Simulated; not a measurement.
# C, a composed functional: a self-consistent calculation at fixed positions

Program: an electronic-structure code (development build), plane waves with its own PAW datasets. The system is an isolated atom, molecule or cluster in a periodic box.

## Input

Lengths are in Å, energies in eV and positions fractional. Keys for the starting density, mixing and convergence are left out.

```yaml
crystal:
  lattice:
    - [11.710648, 0.0, 0.0]
    - [0.0, 11.806184, 0.0]
    - [0.0, 0.0, 11.091376]
  atoms:
    - { symbol: C, position: [0.692957, 0.583072, 0.450161] }
kpoints:
  mp_grid: { grid: [1, 1, 1], shift: [0.0, 0.0, 0.0] }
magnetization:
  spin_polarized: false
scf:
  occupations: { method: fermi_dirac }
  lower_state_search: "off"
hamiltonian:
  pseudopotentials: { kind: paw }
  xc: { exchange: r2scan, correlation: pbesol }
basis:
  ecutwfc: 500
```

## Result

- Free energy: -242.8383 eV per cell, -242.8383 eV per atom (its zero depends on the PAW datasets)
- Energy extrapolated to zero smearing: -242.6474 eV per cell
- Valence electrons: 4
- k-points at the start of the run: 1
- Spin: not polarised

Electrons near each atom are the smooth valence density's integral over a sphere (radii in Å: C 1.06). The spheres may overlap, only waves up to 11 Å⁻¹ are summed, and the values aren't ionic charges.

| Atom | Electrons |
|---|---|
| C 1 | 2.86 |

Long-wave Fourier components of the smooth valence density, as its integral over the cell times exp(-iG·r), in electrons:

| h k l | d, Å | Re | Im |
|---|---|---|---|
| 0 1 0 | 11.806 | -3.31 | 1.90 |
| 1 0 0 | 11.711 | -1.34 | 3.57 |
| 0 0 1 | 11.091 | -3.61 | -1.17 |
| 1 1 0 | 8.314 | -0.59 | -3.60 |
| 1 -1 0 | 8.314 | 2.81 | -2.32 |
| 0 1 1 | 8.084 | 3.55 | -0.75 |
| 0 1 -1 | 8.084 | 2.43 | -2.69 |
| 1 0 1 | 8.053 | 2.25 | -2.84 |
| 1 0 -1 | 8.053 | 0.16 | -3.62 |
| 1 1 1 | 6.653 | -0.52 | 3.43 |
| 1 1 -1 | 6.653 | 1.59 | 3.08 |
| 1 -1 1 | 6.653 | -3.22 | 1.28 |
| 1 -1 -1 | 6.653 | -1.86 | 2.92 |
| 0 2 0 | 5.903 | 1.68 | -2.88 |

This state isn't known to be the ground state.
